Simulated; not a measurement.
# Sn2Au2Mg2, r2SCAN: a self-consistent calculation at fixed positions

Program: an electronic-structure code (development build), plane waves with its own PAW datasets. The cell is disordered. It was generated, and needn't be a real material.

## Input

Lengths are in Å, energies in eV and positions fractional. Keys for the starting density, mixing and convergence are left out.

```yaml
crystal:
  lattice:
    - [4.889844, 1.188869, 0.730738]
    - [0.697209, 6.003643, 0.52135]
    - [-1.122334, 0.159869, 4.813591]
  atoms:
    - { symbol: Sn, position: [0.566317, 0.132985, 0.774601] }
    - { symbol: Sn, position: [0.246323, 0.044466, 0.211827] }
    - { symbol: Au, position: [0.844626, 0.47276, 0.898709] }
    - { symbol: Au, position: [0.823956, 0.722163, 0.369805] }
    - { symbol: Mg, position: [0.421641, 0.485383, 0.289324] }
    - { symbol: Mg, position: [0.257518, 0.78102, 0.741585] }
kpoints:
  mp_grid: { grid: [4, 3, 4], shift: [0.5, 0.0, 0.5] }
magnetization:
  spin_polarized: false
scf:
  occupations: { method: fermi_dirac, width: 0.1107 }
  lower_state_search: "off"
hamiltonian:
  pseudopotentials: { kind: paw }
  xc: r2scan
basis:
  ecutwfc: 500
```

## Result

- Free energy: -42257.2924 eV per cell, -7042.8821 eV per atom (its zero depends on the PAW datasets)
- Energy extrapolated to zero smearing: -42257.2521 eV per cell
- Valence electrons: 86
- k-points at the start of the run: 24
- Spin: not polarised

Electrons near each atom are the smooth valence density's integral over a sphere (radii in Å: Sn 1.40, Au 1.40, Mg 1.40). The spheres may overlap, only waves up to 11 Å⁻¹ are summed, and the values aren't ionic charges.

| Atom | Electrons |
|---|---|
| Sn 1 | 12.16 |
| Sn 2 | 12.26 |
| Au 3 | 17.79 |
| Au 4 | 17.80 |
| Mg 5 | 8.83 |
| Mg 6 | 8.86 |

Long-wave Fourier components of the smooth valence density, as its integral over the cell times exp(-iG·r), in electrons:

| h k l | d, Å | Re | Im |
|---|---|---|---|
| 0 1 0 | 5.630 | -7.03 | 9.30 |
| 0 0 1 | 4.896 | 3.70 | -1.72 |
| 1 0 0 | 4.726 | -1.78 | 7.93 |
| 1 1 0 | 4.516 | -12.0 | -7.19 |
| 0 1 1 | 3.942 | 3.46 | -13.7 |
| 1 0 -1 | 3.604 | 8.93 | 2.92 |
| 0 1 -1 | 3.488 | -11.2 | -12.7 |
| 1 1 -1 | 3.330 | 2.74 | -20.0 |
| 1 1 1 | 3.308 | -0.02 | -7.09 |
| 1 0 1 | 3.227 | -3.82 | -1.69 |
| 1 -1 0 | 3.107 | -4.31 | -25.6 |
| 1 2 0 | 2.931 | -1.09 | 1.78 |
| 0 2 0 | 2.815 | 6.16 | -7.92 |
| 1 -1 -1 | 2.807 | -13.4 | 28.2 |

This state isn't known to be the ground state.
